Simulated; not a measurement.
# Eu4Se8Ge2, PBE: a self-consistent calculation at fixed positions

Program: an electronic-structure code (development build), plane waves with its own PAW datasets. The cell is strained, with displaced atoms. It was generated, and needn't be a real material.

## Input

Lengths are in Å, energies in eV and positions fractional. Keys for the starting density, mixing and convergence are left out.

```yaml
crystal:
  lattice:
    - [6.947497, 0.095363, 0.09711]
    - [0.096605, 7.231761, 0.177873]
    - [-2.494903, 0.165512, 7.879156]
  atoms:
    - { symbol: Eu, position: [0.707709, 0.225983, 0.044585] }
    - { symbol: Eu, position: [0.278169, 0.724582, 0.949676] }
    - { symbol: Eu, position: [0.765256, 0.234183, 0.562217] }
    - { symbol: Eu, position: [0.262275, 0.706567, 0.428616] }
    - { symbol: Se, position: [0.083107, 0.279472, 0.392366] }
    - { symbol: Se, position: [0.925128, 0.772601, 0.62956] }
    - { symbol: Se, position: [0.098, 0.30185, 0.916609] }
    - { symbol: Se, position: [0.899003, 0.789093, 0.100636] }
    - { symbol: Se, position: [0.532856, 0.485127, 0.268252] }
    - { symbol: Se, position: [0.484849, 0.985629, 0.746611] }
    - { symbol: Ge, position: [0.292369, 0.256821, 0.221382] }
    - { symbol: Ge, position: [0.718168, 0.767249, 0.791466] }
    - { symbol: Se, position: [0.480864, 0.975588, 0.259411] }
    - { symbol: Se, position: [0.505169, 0.500107, 0.741709] }
kpoints:
  mp_grid: { grid: [3, 3, 3], shift: [0.0, 0.5, 0.5] }
magnetization:
  spin_polarized: false
scf:
  occupations: { method: fermi_dirac }
  lower_state_search: "off"
hamiltonian:
  pseudopotentials: { kind: paw }
  xc: pbe
basis:
  ecutwfc: 420
```

## Result

- Free energy: -87397.2498 eV per cell, -6242.6607 eV per atom (its zero depends on the PAW datasets)
- Energy extrapolated to zero smearing: -87395.4214 eV per cell
- Valence electrons: 224
- k-points at the start of the run: 14
- Spin: not polarised

Electrons near each atom are the smooth valence density's integral over a sphere (radii in Å: Eu 1.40, Se 1.40, Ge 1.40). The spheres may overlap, only waves up to 11 Å⁻¹ are summed, and the values aren't ionic charges.

| Atom | Electrons |
|---|---|
| Eu 1 | 14.68 |
| Eu 2 | 14.71 |
| Eu 3 | 14.70 |
| Eu 4 | 14.71 |
| Se 5 | 15.09 |
| Se 6 | 15.13 |
| Se 7 | 14.98 |
| Se 8 | 14.98 |
| Se 9 | 15.13 |
| Se 10 | 15.21 |
| Ge 11 | 13.17 |
| Ge 12 | 13.36 |
| Se 13 | 15.08 |
| Se 14 | 15.09 |

Long-wave Fourier components of the smooth valence density, as its integral over the cell times exp(-iG·r), in electrons:

| h k l | d, Å | Re | Im |
|---|---|---|---|
| 0 0 1 | 7.906 | 6.47 | -0.27 |
| 0 1 0 | 7.223 | -3.80 | 2.11 |
| 1 0 0 | 6.649 | -20.5 | -0.26 |
| 1 0 -1 | 6.019 | 21.9 | -1.04 |
| 0 1 1 | 5.469 | -22.1 | 3.60 |
| 0 1 -1 | 5.206 | 27.7 | 0.81 |
| 1 1 0 | 4.994 | -0.58 | 9.23 |
| 1 -1 0 | 4.796 | -1.58 | 12.8 |
| 1 -1 -1 | 4.626 | 10.6 | 0.06 |
| 1 1 -1 | 4.622 | -10.1 | 6.07 |
| 1 0 1 | 4.488 | -25.1 | 3.02 |
| 0 0 2 | 3.953 | -22.5 | 4.38 |
| 1 0 -2 | 3.935 | 14.0 | 3.49 |
| 1 1 1 | 3.911 | -8.60 | 5.03 |

This state isn't known to be the ground state.
